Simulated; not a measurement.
# Ba2Pd2Na2Se6, PBE with spin-orbit coupling: a self-consistent calculation at fixed positions

Program: an electronic-structure code (development build), plane waves with its own PAW datasets. The cell is a known structure type with other elements put in, then strained and with its atoms displaced. It was generated, and needn't be a real material.

## Input

Lengths are in Å, energies in eV and positions fractional. Keys for the starting density, mixing and convergence are left out.

```yaml
crystal:
  lattice:
    - [3.522655, 6.29071, 0.031224]
    - [-3.588407, 6.328672, 0.004951]
    - [0.02633, 0.02093, 7.269051]
  atoms:
    - { symbol: Ba, position: [0.699496, 0.663044, 0.244498] }
    - { symbol: Ba, position: [0.30757, 0.364203, 0.746973] }
    - { symbol: Pd, position: [0.304738, 0.360182, 0.238097] }
    - { symbol: Pd, position: [0.655592, 0.658261, 0.75815] }
    - { symbol: Na, position: [0.968713, 0.025541, 0.968169] }
    - { symbol: Na, position: [0.988732, 0.024633, 0.488277] }
    - { symbol: Se, position: [0.147581, 0.177496, 0.239237] }
    - { symbol: Se, position: [0.843216, 0.307012, 0.752683] }
    - { symbol: Se, position: [0.687768, 0.146274, 0.242717] }
    - { symbol: Se, position: [0.8464, 0.863763, 0.754198] }
    - { symbol: Se, position: [0.164797, 0.717915, 0.237355] }
    - { symbol: Se, position: [0.309835, 0.845761, 0.734429] }
kpoints:
  mp_grid: { grid: [3, 3, 3], shift: [0.0, 0.0, 0.0] }
magnetization:
  noncollinear: true
  spin_orbit: true
scf:
  occupations: { method: cold, width: 0.0735 }
hamiltonian:
  pseudopotentials: { kind: paw_fr }
  xc: pbe
basis:
  ecutwfc: 420
```

## Result

- Free energy: -61653.4508 eV per cell, -5137.7876 eV per atom (its zero depends on the PAW datasets)
- Energy extrapolated to zero smearing: -61653.4531 eV per cell
- Valence electrons: 170
- k-points at the start of the run: 14
- Spin: spinor wavefunctions, with every site's spin moment under 0.01 μB

Electrons near each atom are the smooth valence density's integral over a sphere (radii in Å: Ba 1.40, Pd 1.40, Na 1.40, Se 1.40). The spheres may overlap, only waves up to 11 Å⁻¹ are summed, and the values aren't ionic charges.

| Atom | Electrons |
|---|---|
| Ba 1 | 7.29 |
| Ba 2 | 7.29 |
| Pd 3 | 17.72 |
| Pd 4 | 17.73 |
| Na 5 | 8.81 |
| Na 6 | 8.68 |
| Se 7 | 15.28 |
| Se 8 | 15.29 |
| Se 9 | 15.06 |
| Se 10 | 15.03 |
| Se 11 | 15.13 |
| Se 12 | 15.28 |

Long-wave Fourier components of the smooth valence density, as its integral over the cell times exp(-iG·r), in electrons:

| h k l | d, Å | Re | Im |
|---|---|---|---|
| 0 0 1 | 7.269 | 4.14 | 1.10 |
| 1 1 0 | 6.309 | 18.1 | -0.77 |
| 0 1 0 | 6.223 | 13.4 | -1.72 |
| 1 0 0 | 6.167 | 18.5 | 0.40 |
| 1 1 1 | 4.779 | 33.2 | 7.89 |
| 1 1 -1 | 4.751 | -35.3 | -2.65 |
| 0 1 -1 | 4.736 | 31.1 | -3.08 |
| 1 0 1 | 4.724 | -34.4 | -0.73 |
| 0 1 1 | 4.719 | -33.8 | 0.54 |
| 1 0 -1 | 4.681 | 35.5 | 3.63 |
| 1 2 0 | 3.637 | 28.5 | 6.97 |
| 0 0 2 | 3.634 | -93.7 | -3.22 |
| 2 1 0 | 3.604 | 24.9 | 3.56 |
| 1 -1 0 | 3.555 | 24.5 | 12.1 |

This state isn't known to be the ground state.
